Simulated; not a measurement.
# Nd2Cu2Ga6, PBE: a self-consistent calculation at fixed positions

Program: an electronic-structure code (development build), plane waves with its own PAW datasets. The cell is a slab in vacuum. It was generated, and needn't be a real material.

## Input

Lengths are in Å, energies in eV and positions fractional. Keys for the starting density, mixing and convergence are left out.

```yaml
crystal:
  lattice:
    - [6.039198, 0.0, 0.0]
    - [-2.923343, -5.197402, 0.0]
    - [0.0, 0.0, 13.993286]
  atoms:
    - { symbol: Nd, position: [0.865375, 0.559056, 0.055684] }
    - { symbol: Nd, position: [0.847689, 0.031538, 0.259774] }
    - { symbol: Cu, position: [0.626025, 0.959551, 0.049792] }
    - { symbol: Cu, position: [0.621472, 0.416301, 0.259235] }
    - { symbol: Ga, position: [0.056816, 0.161216, 0.048198] }
    - { symbol: Ga, position: [0.058078, 0.641305, 0.266235] }
    - { symbol: Ga, position: [0.36527, 0.060492, 0.150771] }
    - { symbol: Ga, position: [0.341702, 0.520671, 0.367565] }
    - { symbol: Ga, position: [0.364132, 0.534381, 0.150905] }
    - { symbol: Ga, position: [0.336836, 0.016872, 0.370102] }
kpoints:
  mp_grid: { grid: [4, 4, 1], shift: [0.5, 0.0, 0.0] }
magnetization:
  spin_polarized: false
scf:
  occupations: { method: fermi_dirac }
  lower_state_search: "off"
hamiltonian:
  pseudopotentials: { kind: paw }
  xc: pbe
basis:
  ecutwfc: 420
```

## Result

- Free energy: -50607.3870 eV per cell, -5060.7387 eV per atom (its zero depends on the PAW datasets)
- Energy extrapolated to zero smearing: -50606.6766 eV per cell
- Valence electrons: 144
- k-points at the start of the run: 8
- Spin: not polarised

Electrons near each atom are the smooth valence density's integral over a sphere (radii in Å: Nd 1.40, Cu 1.40, Ga 1.40). The spheres may overlap, only waves up to 11 Å⁻¹ are summed, and the values aren't ionic charges.

| Atom | Electrons |
|---|---|
| Nd 1 | 11.51 |
| Nd 2 | 11.48 |
| Cu 3 | 18.53 |
| Cu 4 | 18.75 |
| Ga 5 | 12.15 |
| Ga 6 | 12.27 |
| Ga 7 | 12.13 |
| Ga 8 | 11.86 |
| Ga 9 | 12.10 |
| Ga 10 | 11.86 |

Long-wave Fourier components of the smooth valence density, as its integral over the cell times exp(-iG·r), in electrons:

| h k l | d, Å | Re | Im |
|---|---|---|---|
| 0 0 1 | 13.993 | 36.9 | -98.3 |
| 0 0 2 | 6.997 | -17.4 | -18.0 |
| 1 0 0 | 5.264 | -17.3 | -3.51 |
| 0 1 0 | 5.197 | 0.73 | -5.02 |
| 1 -1 0 | 5.180 | -2.34 | -1.28 |
| 1 0 1 | 4.927 | -2.42 | 32.0 |
| 1 0 -1 | 4.927 | 9.64 | 2.12 |
| 0 1 1 | 4.872 | 9.84 | 5.83 |
| 0 1 -1 | 4.872 | 16.5 | -11.9 |
| 1 -1 1 | 4.858 | -11.5 | 13.1 |
| 1 -1 -1 | 4.858 | 8.44 | 11.8 |
| 0 0 3 | 4.664 | 25.6 | -14.2 |
| 1 0 2 | 4.206 | 16.2 | 3.53 |
| 1 0 -2 | 4.206 | -4.95 | 2.65 |

This state isn't known to be the ground state.
